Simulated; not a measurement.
# V4Zr2, a composed functional: a self-consistent calculation at fixed positions

Program: an electronic-structure code (development build), plane waves with its own PAW datasets. The cell matches entry 1540829 of the Crystallography Open Database, at 1.045 times its volume per atom.

## Input

Lengths are in Å, energies in eV and positions fractional. Keys for the starting density, mixing and convergence are left out.

```yaml
crystal:
  lattice:
    - [0.0, 3.764717, 3.764717]
    - [3.764717, 0.0, 3.764717]
    - [3.764717, 3.764717, 0.0]
  atoms:
    - { symbol: V, position: [0.625, 0.625, 0.625] }
    - { symbol: V, position: [0.125, 0.625, 0.625] }
    - { symbol: V, position: [0.625, 0.625, 0.125] }
    - { symbol: V, position: [0.625, 0.125, 0.625] }
    - { symbol: Zr, position: [0.0, 0.0, 0.0] }
    - { symbol: Zr, position: [0.25, 0.25, 0.25] }
kpoints:
  mp_grid: { grid: [4, 4, 4], shift: [0.0, 0.0, 0.0] }
magnetization:
  spin_polarized: false
scf:
  occupations: { method: fermi_dirac }
  lower_state_search: "off"
hamiltonian:
  pseudopotentials: { kind: paw }
  xc: { exchange: r2scan, correlation: pbe }
basis:
  ecutwfc: 500
```

## Result

- Free energy: -20054.9670 eV per cell, -3342.4945 eV per atom (its zero depends on the PAW datasets)
- Energy extrapolated to zero smearing: -20054.7199 eV per cell
- Valence electrons: 76
- k-points at the start of the run: 8
- Spin: not polarised

Electrons near each atom are the smooth valence density's integral over a sphere (radii in Å: V 1.40, Zr 1.40). The spheres may overlap, only waves up to 11 Å⁻¹ are summed, and the values aren't ionic charges.

| Atom | Electrons |
|---|---|
| V 1 | 12.23 |
| V 2 | 12.23 |
| V 3 | 12.23 |
| V 4 | 12.23 |
| Zr 5 | 9.94 |
| Zr 6 | 9.94 |

Long-wave Fourier components of the smooth valence density, as its integral over the cell times exp(-iG·r), in electrons:

| h k l | d, Å | Re | Im |
|---|---|---|---|
| 0 0 1 | 4.347 | -6.30 | 6.30 |
| 0 1 0 | 4.347 | -6.30 | 6.30 |
| 1 0 0 | 4.347 | -6.30 | 6.30 |
| 1 1 1 | 4.347 | -6.30 | -6.30 |
| 0 1 -1 | 2.662 | 10.1 | 0.00 |
| 1 0 -1 | 2.662 | 10.1 | 0.00 |
| 1 1 2 | 2.662 | 10.1 | 0.00 |
| 1 2 1 | 2.662 | 10.1 | 0.00 |
| 1 -1 0 | 2.662 | 10.1 | 0.00 |
| 2 1 1 | 2.662 | 10.1 | 0.00 |
| 1 1 -1 | 2.270 | 13.1 | -13.1 |
| 1 2 0 | 2.270 | 13.1 | 13.1 |
| 2 1 0 | 2.270 | 13.1 | 13.1 |
| 2 2 1 | 2.270 | 13.1 | -13.1 |

This state isn't known to be the ground state.
